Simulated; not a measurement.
# Br6GeRb2, r2SCAN: a self-consistent calculation at fixed positions

Program: an electronic-structure code (development build), plane waves with its own PAW datasets. The cell is a known structure type with other elements put in, then strained and with its atoms displaced. It was generated, and needn't be a real material.

## Input

Lengths are in Å, energies in eV and positions fractional. Keys for the starting density, mixing and convergence are left out.

```yaml
crystal:
  lattice:
    - [-0.003258, 5.079581, 4.951466]
    - [4.992377, -0.020173, 4.968381]
    - [5.072973, 5.177092, -0.100769]
  atoms:
    - { symbol: Br, position: [0.770348, 0.245356, 0.231069] }
    - { symbol: Br, position: [0.268826, 0.723631, 0.252943] }
    - { symbol: Br, position: [0.25643, 0.744125, 0.725184] }
    - { symbol: Br, position: [0.762426, 0.247469, 0.744858] }
    - { symbol: Br, position: [0.25393, 0.235848, 0.740679] }
    - { symbol: Br, position: [0.753066, 0.742428, 0.252356] }
    - { symbol: Ge, position: [0.50119, 0.479881, 0.511305] }
    - { symbol: Rb, position: [0.217717, 0.259983, 0.271455] }
    - { symbol: Rb, position: [0.764252, 0.742447, 0.753792] }
kpoints:
  mp_grid: { grid: [3, 3, 3], shift: [0.5, 0.0, 0.5] }
magnetization:
  spin_polarized: false
scf:
  occupations: { method: fermi_dirac }
  lower_state_search: "off"
hamiltonian:
  pseudopotentials: { kind: paw }
  xc: r2scan
basis:
  ecutwfc: 500
```

## Result

- Free energy: -27626.7679 eV per cell, -3069.6409 eV per atom (its zero depends on the PAW datasets)
- Energy extrapolated to zero smearing: -27626.7646 eV per cell
- Valence electrons: 74
- k-points at the start of the run: 14
- Spin: not polarised

Electrons near each atom are the smooth valence density's integral over a sphere (radii in Å: Br 1.40, Ge 1.40, Rb 1.40). The spheres may overlap, only waves up to 11 Å⁻¹ are summed, and the values aren't ionic charges.

| Atom | Electrons |
|---|---|
| Br 1 | 6.10 |
| Br 2 | 6.12 |
| Br 3 | 6.14 |
| Br 4 | 6.11 |
| Br 5 | 6.12 |
| Br 6 | 6.11 |
| Ge 7 | 12.84 |
| Rb 8 | 7.47 |
| Rb 9 | 7.46 |

Long-wave Fourier components of the smooth valence density, as its integral over the cell times exp(-iG·r), in electrons:

| h k l | d, Å | Re | Im |
|---|---|---|---|
| 0 0 1 | 5.950 | -14.0 | 0.76 |
| 0 1 0 | 5.825 | -13.6 | -1.55 |
| 1 0 0 | 5.801 | -9.98 | 0.25 |
| 1 1 1 | 5.794 | -12.5 | -0.60 |
| 1 0 1 | 5.137 | 9.04 | 0.86 |
| 0 1 1 | 5.033 | 9.10 | 1.95 |
| 1 1 0 | 5.009 | 8.89 | -0.30 |
| 0 1 -1 | 3.628 | 12.7 | 1.01 |
| 1 1 2 | 3.622 | 12.9 | -2.46 |
| 1 0 -1 | 3.580 | 12.6 | 3.25 |
| 1 -1 0 | 3.569 | 12.6 | 0.88 |
| 2 1 1 | 3.546 | 12.5 | 1.09 |
| 1 2 1 | 3.522 | 12.6 | 0.18 |
| 1 0 2 | 3.123 | -10.4 | 1.30 |

This state isn't known to be the ground state.
